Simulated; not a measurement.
# Ba2Er4Ni2O10, PBE: a self-consistent calculation at fixed positions

Program: an electronic-structure code (development build), plane waves with its own PAW datasets. The cell is strained, with displaced atoms. It was generated, and needn't be a real material.

## Input

Lengths are in Å, energies in eV and positions fractional. Keys for the starting density, mixing and convergence are left out.

```yaml
crystal:
  lattice:
    - [1.895799, 2.899602, 5.708046]
    - [7.600535, -0.00336, -0.004057]
    - [1.901902, 2.898125, -5.709325]
  atoms:
    - { symbol: Ba, position: [0.003656, 0.963679, 0.001336] }
    - { symbol: Ba, position: [0.995691, 0.533821, 0.961698] }
    - { symbol: Er, position: [0.67809, 0.241254, 0.318295] }
    - { symbol: Er, position: [0.682619, 0.80152, 0.251065] }
    - { symbol: Er, position: [0.260099, 0.274768, 0.693735] }
    - { symbol: Er, position: [0.274305, 0.736363, 0.687611] }
    - { symbol: Ni, position: [0.522539, 0.987476, 0.512303] }
    - { symbol: Ni, position: [0.504991, 0.50279, 0.501888] }
    - { symbol: O, position: [0.086911, 0.128736, 0.400049] }
    - { symbol: O, position: [0.062387, 0.635196, 0.360745] }
    - { symbol: O, position: [0.595785, 0.357029, 0.879649] }
    - { symbol: O, position: [0.606354, 0.84986, 0.906408] }
    - { symbol: O, position: [0.904109, 0.355145, 0.626186] }
    - { symbol: O, position: [0.890567, 0.902459, 0.59568] }
    - { symbol: O, position: [0.42616, 0.111809, 0.123819] }
    - { symbol: O, position: [0.403402, 0.61389, 0.121032] }
    - { symbol: O, position: [0.50869, 0.246694, 0.491733] }
    - { symbol: O, position: [0.489765, 0.75276, 0.488207] }
kpoints:
  mp_grid: { grid: [4, 3, 4], shift: [0.0, 0.5, 0.0] }
magnetization:
  spin_polarized: false
scf:
  occupations: { method: fermi_dirac }
  lower_state_search: "off"
hamiltonian:
  pseudopotentials: { kind: paw }
  xc: pbe
basis:
  ecutwfc: 420
```

## Result

- Free energy: -77612.7700 eV per cell, -4311.8206 eV per atom (its zero depends on the PAW datasets)
- Energy extrapolated to zero smearing: -77611.5906 eV per cell
- Valence electrons: 204
- k-points at the start of the run: 26
- Spin: not polarised

Electrons near each atom are the smooth valence density's integral over a sphere (radii in Å: Ba 1.40, Er 1.40, Ni 1.38, O 0.95). The spheres may overlap, only waves up to 11 Å⁻¹ are summed, and the values aren't ionic charges.

| Atom | Electrons |
|---|---|
| Ba 1 | 7.42 |
| Ba 2 | 7.40 |
| Er 3 | 20.41 |
| Er 4 | 20.42 |
| Er 5 | 20.14 |
| Er 6 | 20.05 |
| Ni 7 | 17.93 |
| Ni 8 | 17.94 |
| O 9 | 5.53 |
| O 10 | 5.65 |
| O 11 | 5.56 |
| O 12 | 5.66 |
| O 13 | 5.64 |
| O 14 | 5.71 |
| O 15 | 5.70 |
| O 16 | 5.62 |
| O 17 | 5.78 |
| O 18 | 5.72 |

Long-wave Fourier components of the smooth valence density, as its integral over the cell times exp(-iG·r), in electrons:

| h k l | d, Å | Re | Im |
|---|---|---|---|
| 0 1 0 | 6.360 | 3.93 | 3.18 |
| 1 0 -1 | 5.709 | -17.6 | -8.99 |
| 0 1 1 | 5.554 | 2.49 | -1.60 |
| 1 1 0 | 5.551 | -0.73 | 13.5 |
| 1 0 0 | 5.171 | -49.2 | 2.14 |
| 0 0 1 | 5.170 | -51.3 | 0.07 |
| 1 -1 -1 | 4.250 | 6.57 | -6.67 |
| 1 1 -1 | 4.246 | -13.4 | -4.58 |
| 0 2 1 | 3.607 | -13.1 | -1.94 |
| 1 2 0 | 3.605 | -20.9 | 0.58 |
| 1 1 1 | 3.445 | -3.14 | 1.32 |
| 1 -1 0 | 3.301 | -2.59 | 11.7 |
| 0 1 -1 | 3.300 | -3.57 | 16.7 |
| 1 -1 -2 | 3.266 | -10.5 | 2.03 |

This state isn't known to be the ground state.
